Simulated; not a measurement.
# TlCsS2, r2SCAN: a self-consistent calculation at fixed positions

Program: an electronic-structure code (development build), plane waves with its own PAW datasets. The cell is disordered. It was generated, and needn't be a real material.

## Input

Lengths are in Å, energies in eV and positions fractional. Keys for the starting density, mixing and convergence are left out.

```yaml
crystal:
  lattice:
    - [4.829692, -0.299811, -0.419763]
    - [0.119295, 5.91603, -0.361903]
    - [-0.180683, -0.966958, 4.8284]
  atoms:
    - { symbol: Tl, position: [0.98504, 0.465624, 0.920559] }
    - { symbol: Cs, position: [0.26423, 0.048619, 0.347816] }
    - { symbol: S, position: [0.724834, 0.510762, 0.404283] }
    - { symbol: S, position: [0.796456, 0.903677, 0.760881] }
kpoints:
  mp_grid: { grid: [4, 3, 4], shift: [0.5, 0.5, 0.5] }
magnetization:
  spin_polarized: false
scf:
  occupations: { method: fermi_dirac }
  lower_state_search: "off"
hamiltonian:
  pseudopotentials: { kind: paw }
  xc: r2scan
basis:
  ecutwfc: 500
```

## Result

- Free energy: -18958.0173 eV per cell, -4739.5043 eV per atom (its zero depends on the PAW datasets)
- Energy extrapolated to zero smearing: -18958.0121 eV per cell
- Valence electrons: 34
- k-points at the start of the run: 24
- Spin: not polarised

Electrons near each atom are the smooth valence density's integral over a sphere (radii in Å: Tl 1.40, Cs 1.40, S 1.32). The spheres may overlap, only waves up to 11 Å⁻¹ are summed, and the values aren't ionic charges.

| Atom | Electrons |
|---|---|
| Tl 1 | 11.22 |
| Cs 2 | 6.70 |
| S 3 | 5.13 |
| S 4 | 5.09 |

Long-wave Fourier components of the smooth valence density, as its integral over the cell times exp(-iG·r), in electrons:

| h k l | d, Å | Re | Im |
|---|---|---|---|
| 0 1 0 | 5.717 | -5.10 | -1.06 |
| 1 0 0 | 4.817 | 9.89 | 3.81 |
| 0 0 1 | 4.727 | 2.03 | 2.07 |
| 0 1 -1 | 4.228 | -4.67 | 1.67 |
| 1 -1 0 | 3.812 | -3.86 | -4.40 |
| 1 0 -1 | 3.602 | 12.8 | -5.05 |
| 1 1 0 | 3.568 | -10.1 | -6.30 |
| 1 1 -1 | 3.277 | 0.10 | 5.81 |
| 0 1 1 | 3.249 | -7.32 | -2.65 |
| 1 0 1 | 3.185 | 2.87 | 5.20 |
| 1 -1 1 | 3.087 | -13.0 | 2.61 |
| 1 -1 -1 | 2.861 | -0.87 | 6.38 |
| 0 2 0 | 2.859 | 11.6 | 3.35 |
| 0 2 -1 | 2.791 | 6.85 | 3.04 |

This state isn't known to be the ground state.
